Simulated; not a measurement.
# Bi4Ce2Au2, PBE: a self-consistent calculation at fixed positions

Program: an electronic-structure code (development build), plane waves with its own PAW datasets. The cell is strained, with displaced atoms. It was generated, and needn't be a real material.

## Input

Lengths are in Å, energies in eV and positions fractional. Keys for the starting density, mixing and convergence are left out.

```yaml
crystal:
  lattice:
    - [4.551891, 0.074688, 0.011101]
    - [0.074688, 4.521552, -0.033319]
    - [0.023836, -0.071544, 9.530208]
  atoms:
    - { symbol: Bi, position: [0.288135, 0.26072, 0.837229] }
    - { symbol: Bi, position: [0.746319, 0.718213, 0.221863] }
    - { symbol: Ce, position: [0.714835, 0.779923, 0.7429] }
    - { symbol: Ce, position: [0.251667, 0.322707, 0.242371] }
    - { symbol: Bi, position: [0.823442, 0.279094, 0.50305] }
    - { symbol: Bi, position: [0.266803, 0.720107, 0.521074] }
    - { symbol: Au, position: [0.708588, 0.280069, 0.018874] }
    - { symbol: Au, position: [0.241176, 0.825608, 0.96284] }
kpoints:
  mp_grid: { grid: [4, 4, 2], shift: [0.5, 0.5, 0.0] }
magnetization:
  spin_polarized: true
scf:
  occupations: { method: gaussian, width: 0.0671 }
hamiltonian:
  pseudopotentials: { kind: paw }
  xc: pbe
basis:
  ecutwfc: 420
```

## Result

- Free energy: -89036.5186 eV per cell, -11129.5648 eV per atom (its zero depends on the PAW datasets)
- Energy extrapolated to zero smearing: -89036.5075 eV per cell
- Valence electrons: 122
- k-points at the start of the run: 16
- Spin: collinear
- Total spin moment of the cell: about 1.1 μB

Electrons near each atom are the smooth valence density's integral over a sphere (radii in Å: Bi 1.40, Ce 1.40, Au 1.40). The spheres may overlap, only waves up to 11 Å⁻¹ are summed, and the values aren't ionic charges. The spin moments are the program's own, from other spheres that don't overlap.

| Atom | Electrons | Spin moment, μB |
|---|---|---|
| Bi 1 | 13.31 | 0.00 |
| Bi 2 | 13.03 | -0.01 |
| Ce 3 | 9.47 | 0.58 |
| Ce 4 | 9.48 | 0.46 |
| Bi 5 | 13.01 | -0.01 |
| Bi 6 | 13.05 | -0.01 |
| Au 7 | 18.00 | 0.00 |
| Au 8 | 18.13 | 0.00 |

Long-wave Fourier components of the smooth valence density, as its integral over the cell times exp(-iG·r), in electrons:

| h k l | d, Å | Re | Im |
|---|---|---|---|
| 0 0 1 | 9.529 | 17.4 | 2.30 |
| 0 0 2 | 4.765 | 19.6 | 4.56 |
| 1 0 0 | 4.550 | -3.97 | -1.44 |
| 0 1 0 | 4.519 | -4.87 | -0.92 |
| 1 0 1 | 4.114 | 3.59 | -6.08 |
| 0 1 -1 | 4.107 | 6.62 | -13.1 |
| 1 0 -1 | 4.098 | -19.0 | -0.47 |
| 0 1 1 | 4.060 | 6.65 | 1.67 |
| 0 1 -2 | 3.304 | -1.58 | -10.7 |
| 1 0 2 | 3.299 | 20.0 | -4.48 |
| 1 0 -2 | 3.282 | -14.3 | -3.64 |
| 1 1 0 | 3.261 | 13.1 | -5.82 |
| 0 1 2 | 3.255 | 7.48 | -2.94 |
| 0 0 3 | 3.176 | -7.81 | 15.3 |

This state isn't known to be the ground state. An open f shell has many self-consistent states, and a run often ends in a higher one.
